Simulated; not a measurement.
# ZrRb2Cl6, r2SCAN: a self-consistent calculation at fixed positions

Program: an electronic-structure code (development build), plane waves with its own PAW datasets. The cell is a known structure type with other elements put in, at an estimated volume. It was generated, and needn't be a real material.

## Input

Lengths are in Å, energies in eV and positions fractional. Keys for the starting density, mixing and convergence are left out.

```yaml
crystal:
  lattice:
    - [0.0, 5.142983, 5.142983]
    - [5.142983, 0.0, 5.142983]
    - [5.142983, 5.142983, 0.0]
  atoms:
    - { symbol: Zr, position: [0.0, 0.0, 0.0] }
    - { symbol: Rb, position: [0.25, 0.25, 0.25] }
    - { symbol: Rb, position: [0.75, 0.75, 0.75] }
    - { symbol: Cl, position: [0.765, 0.235, 0.235] }
    - { symbol: Cl, position: [0.235, 0.765, 0.235] }
    - { symbol: Cl, position: [0.235, 0.765, 0.765] }
    - { symbol: Cl, position: [0.765, 0.235, 0.765] }
    - { symbol: Cl, position: [0.235, 0.235, 0.765] }
    - { symbol: Cl, position: [0.765, 0.765, 0.235] }
kpoints:
  mp_grid: { grid: [3, 3, 3], shift: [0.0, 0.0, 0.0] }
magnetization:
  spin_polarized: false
scf:
  occupations: { method: fermi_dirac }
  lower_state_search: "off"
hamiltonian:
  pseudopotentials: { kind: paw }
  xc: r2scan
basis:
  ecutwfc: 500
```

## Result

- Free energy: -17272.5228 eV per cell, -1919.1692 eV per atom (its zero depends on the PAW datasets)
- Energy extrapolated to zero smearing: -17272.5228 eV per cell
- Valence electrons: 72
- k-points at the start of the run: 4
- Spin: not polarised

Electrons near each atom are the smooth valence density's integral over a sphere (radii in Å: Zr 1.40, Rb 1.40, Cl 1.28). The spheres may overlap, only waves up to 11 Å⁻¹ are summed, and the values aren't ionic charges.

| Atom | Electrons |
|---|---|
| Zr 1 | 10.10 |
| Rb 2 | 7.43 |
| Rb 3 | 7.43 |
| Cl 4 | 6.28 |
| Cl 5 | 6.28 |
| Cl 6 | 6.28 |
| Cl 7 | 6.28 |
| Cl 8 | 6.28 |
| Cl 9 | 6.28 |

Long-wave Fourier components of the smooth valence density, as its integral over the cell times exp(-iG·r), in electrons:

| h k l | d, Å | Re | Im |
|---|---|---|---|
| 0 0 1 | 5.939 | 12.8 | 0.00 |
| 0 1 0 | 5.939 | 12.8 | 0.00 |
| 1 0 0 | 5.939 | 12.8 | 0.00 |
| 1 1 1 | 5.939 | 12.8 | 0.00 |
| 0 1 1 | 5.143 | 7.23 | 0.00 |
| 1 0 1 | 5.143 | 7.23 | 0.00 |
| 1 1 0 | 5.143 | 7.23 | 0.00 |
| 0 1 -1 | 3.637 | 8.69 | 0.00 |
| 1 0 -1 | 3.637 | 8.69 | 0.00 |
| 1 1 2 | 3.637 | 8.69 | 0.00 |
| 1 2 1 | 3.637 | 8.69 | 0.00 |
| 1 -1 0 | 3.637 | 8.69 | 0.00 |
| 2 1 1 | 3.637 | 8.69 | 0.00 |
| 0 1 2 | 3.101 | 5.29 | 0.00 |

This state isn't known to be the ground state.
